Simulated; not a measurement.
# S2TlCo2, PBEsol: a self-consistent calculation at fixed positions

Program: an electronic-structure code (development build), plane waves with its own PAW datasets. The cell is disordered. It was generated, and needn't be a real material.

## Input

Lengths are in Å, energies in eV and positions fractional. Keys for the starting density, mixing and convergence are left out.

```yaml
crystal:
  lattice:
    - [4.875122, -0.199477, -0.667841]
    - [0.380942, 4.455329, 0.451699]
    - [-0.83039, 0.102728, 4.810064]
  atoms:
    - { symbol: S, position: [0.508126, 0.785513, 0.688322] }
    - { symbol: S, position: [0.761228, 0.223453, 0.99996] }
    - { symbol: Tl, position: [0.012536, 0.139336, 0.598805] }
    - { symbol: Co, position: [0.701835, 0.691755, 0.258651] }
    - { symbol: Co, position: [0.329575, 0.222499, 0.197341] }
kpoints:
  mp_grid: { grid: [4, 4, 4], shift: [0.0, 0.0, 0.0] }
magnetization:
  spin_polarized: false
scf:
  occupations: { method: fermi_dirac }
  lower_state_search: "off"
hamiltonian:
  pseudopotentials: { kind: paw }
  xc: pbesol
basis:
  ecutwfc: 420
```

## Result

- Free energy: -23247.1361 eV per cell, -4649.4272 eV per atom (its zero depends on the PAW datasets)
- Energy extrapolated to zero smearing: -23246.9738 eV per cell
- Valence electrons: 59
- k-points at the start of the run: 36
- Spin: not polarised

Electrons near each atom are the smooth valence density's integral over a sphere (radii in Å: S 1.32, Tl 1.40, Co 1.39). The spheres may overlap, only waves up to 11 Å⁻¹ are summed, and the values aren't ionic charges.

| Atom | Electrons |
|---|---|
| S 1 | 5.07 |
| S 2 | 5.17 |
| Tl 3 | 11.28 |
| Co 4 | 16.16 |
| Co 5 | 16.07 |

Long-wave Fourier components of the smooth valence density, as the integral over the cell of the density times exp(-iG·r), in electrons:

| h k l | d, Å | Re | Im |
|---|---|---|---|
| 1 0 0 | 4.683 | -5.78 | 4.77 |
| 0 0 1 | 4.619 | -1.29 | -19.2 |
| 0 1 0 | 4.460 | 4.90 | -8.01 |
| 1 0 -1 | 3.953 | -9.38 | -12.9 |
| 0 1 1 | 3.421 | -2.08 | 1.85 |
| 1 1 0 | 3.341 | -16.2 | -12.8 |
| 1 -1 0 | 3.129 | 24.7 | -0.33 |
| 0 1 -1 | 3.031 | -3.22 | -9.40 |
| 1 -1 -1 | 3.031 | 9.72 | 12.5 |
| 1 1 -1 | 2.891 | -5.13 | -15.1 |
| 1 0 1 | 2.876 | -4.25 | 9.43 |
| 1 1 1 | 2.554 | -3.04 | 26.8 |
| 2 0 -1 | 2.409 | -10.8 | -14.8 |
| 1 0 -2 | 2.383 | 17.6 | -0.64 |

This state isn't known to be the ground state. Spin polarisation was switched off, and a magnetic state may lie much lower.
